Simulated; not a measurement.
# Mg4Sb4S4, PBE: a self-consistent calculation at fixed positions

Program: an electronic-structure code (development build), plane waves with its own PAW datasets. The cell is a known structure type with other elements put in, then strained and with its atoms displaced. It was generated, and needn't be a real material.

## Input

Lengths are in Å, energies in eV and positions fractional. Keys for the starting density, mixing and convergence are left out.

```yaml
crystal:
  lattice:
    - [6.17901, -0.057077, -0.106381]
    - [-0.057077, 6.269481, 0.172026]
    - [-0.106381, 0.172026, 6.06709]
  atoms:
    - { symbol: Mg, position: [0.011527, 0.012812, 0.004123] }
    - { symbol: Mg, position: [0.504769, 0.013839, 0.488593] }
    - { symbol: Mg, position: [0.493515, 0.499884, 0.99097] }
    - { symbol: Mg, position: [0.00077, 0.506942, 0.507486] }
    - { symbol: Sb, position: [0.61925, 0.611714, 0.617357] }
    - { symbol: Sb, position: [0.888854, 0.393085, 0.106205] }
    - { symbol: Sb, position: [0.113967, 0.870221, 0.38082] }
    - { symbol: Sb, position: [0.38777, 0.112169, 0.891694] }
    - { symbol: S, position: [0.378603, 0.387605, 0.377562] }
    - { symbol: S, position: [0.102358, 0.603681, 0.878147] }
    - { symbol: S, position: [0.90628, 0.107954, 0.613391] }
    - { symbol: S, position: [0.605477, 0.88807, 0.107267] }
kpoints:
  mp_grid: { grid: [3, 3, 3], shift: [0.5, 0.0, 0.5] }
magnetization:
  spin_polarized: false
scf:
  occupations: { method: fermi_dirac }
  lower_state_search: "off"
hamiltonian:
  pseudopotentials: { kind: paw }
  xc: pbe
basis:
  ecutwfc: 420
```

## Result

- Free energy: -37241.7535 eV per cell, -3103.4795 eV per atom (its zero depends on the PAW datasets)
- Energy extrapolated to zero smearing: -37241.6153 eV per cell
- Valence electrons: 124
- k-points at the start of the run: 14
- Spin: not polarised

Electrons near each atom are the smooth valence density's integral over a sphere (radii in Å: Mg 1.40, Sb 1.40, S 1.32). The spheres may overlap, only waves up to 11 Å⁻¹ are summed, and the values aren't ionic charges.

| Atom | Electrons |
|---|---|
| Mg 1 | 9.42 |
| Mg 2 | 9.25 |
| Mg 3 | 9.41 |
| Mg 4 | 9.47 |
| Sb 5 | 13.27 |
| Sb 6 | 13.37 |
| Sb 7 | 13.32 |
| Sb 8 | 13.40 |
| S 9 | 5.37 |
| S 10 | 5.49 |
| S 11 | 5.36 |
| S 12 | 5.45 |

Long-wave Fourier components of the smooth valence density, as its integral over the cell times exp(-iG·r), in electrons:

| h k l | d, Å | Re | Im |
|---|---|---|---|
| 0 1 0 | 6.261 | -1.41 | 0.10 |
| 1 0 0 | 6.176 | 0.95 | -1.15 |
| 0 0 1 | 6.058 | 1.29 | 0.23 |
| 0 1 1 | 4.479 | 1.07 | -17.4 |
| 1 -1 0 | 4.434 | -0.97 | -15.8 |
| 1 0 -1 | 4.400 | 0.61 | 12.6 |
| 1 1 0 | 4.360 | -1.70 | -13.4 |
| 1 0 1 | 4.253 | -1.92 | -14.2 |
| 0 1 -1 | 4.238 | -0.22 | -13.5 |
| 1 -1 -1 | 3.692 | 7.71 | -7.69 |
| 1 1 1 | 3.563 | 8.20 | -10.4 |
| 1 1 -1 | 3.515 | 5.37 | 4.07 |
| 1 -1 1 | 3.474 | 7.33 | 9.30 |
| 0 2 0 | 3.131 | 35.5 | -3.01 |

This state isn't known to be the ground state.
